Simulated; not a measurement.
# Br2Yb2O2, a composed functional: a self-consistent calculation at fixed positions

Program: an electronic-structure code (development build), plane waves with its own PAW datasets. The cell is disordered. It was generated, and needn't be a real material.

## Input

Lengths are in Å, energies in eV and positions fractional. Keys for the starting density, mixing and convergence are left out.

```yaml
crystal:
  lattice:
    - [5.410902, 1.22605, 0.298738]
    - [0.073048, 4.278057, -0.32857]
    - [0.535733, 0.543201, 5.674488]
  atoms:
    - { symbol: Br, position: [0.561474, 0.108217, 0.485498] }
    - { symbol: Br, position: [0.826057, 0.677531, 0.996885] }
    - { symbol: Yb, position: [0.116236, 0.788499, 0.509056] }
    - { symbol: Yb, position: [0.351387, 0.260434, 0.021736] }
    - { symbol: O, position: [0.792238, 0.332239, 0.699242] }
    - { symbol: O, position: [0.528108, 0.714938, 0.75419] }
kpoints:
  mp_grid: { grid: [4, 4, 3], shift: [0.0, 0.0, 0.0] }
magnetization:
  spin_polarized: false
scf:
  occupations: { method: fermi_dirac }
  lower_state_search: "off"
hamiltonian:
  pseudopotentials: { kind: paw }
  xc:
    exchange: { pbe: { weight: 1.0, kappa: 0.876, mu: 0.1281 } }
    correlation: { pbe: { weight: 1.0, beta: 0.0769 } }
basis:
  ecutwfc: 420
```

## Result

- Free energy: -33906.8605 eV per cell, -5651.1434 eV per atom (its zero depends on the PAW datasets)
- Energy extrapolated to zero smearing: -33906.7044 eV per cell
- Valence electrons: 74
- k-points at the start of the run: 26
- Spin: not polarised

Electrons near each atom are the smooth valence density's integral over a sphere (radii in Å: Br 1.40, Yb 1.40, O 0.95). The spheres may overlap, only waves up to 11 Å⁻¹ are summed, and the values aren't ionic charges.

| Atom | Electrons |
|---|---|
| Br 1 | 6.09 |
| Br 2 | 6.05 |
| Yb 3 | 21.89 |
| Yb 4 | 21.90 |
| O 5 | 5.39 |
| O 6 | 5.43 |

Long-wave Fourier components of the smooth valence density, as the integral over the cell of the density times exp(-iG·r), in electrons:

| h k l | d, Å | Re | Im |
|---|---|---|---|
| 0 0 1 | 5.646 | -1.71 | 8.76 |
| 1 0 0 | 5.330 | -3.34 | -17.4 |
| 1 0 1 | 4.241 | -26.9 | -2.74 |
| 0 1 0 | 4.173 | 1.11 | 1.26 |
| 1 1 0 | 3.734 | -0.88 | 17.2 |
| 1 0 -1 | 3.591 | -12.8 | -0.90 |
| 0 1 -1 | 3.387 | -4.42 | -24.5 |
| 0 1 1 | 3.326 | -12.9 | -30.5 |
| 1 1 1 | 3.266 | -20.9 | 5.74 |
| 1 1 -1 | 2.982 | -36.7 | -5.88 |
| 1 -1 0 | 2.968 | 2.38 | -23.3 |
| 0 0 2 | 2.823 | 28.4 | -7.76 |
| 1 -1 1 | 2.749 | 21.7 | 0.51 |
| 1 0 2 | 2.685 | 2.33 | -23.3 |

This state isn't known to be the ground state.
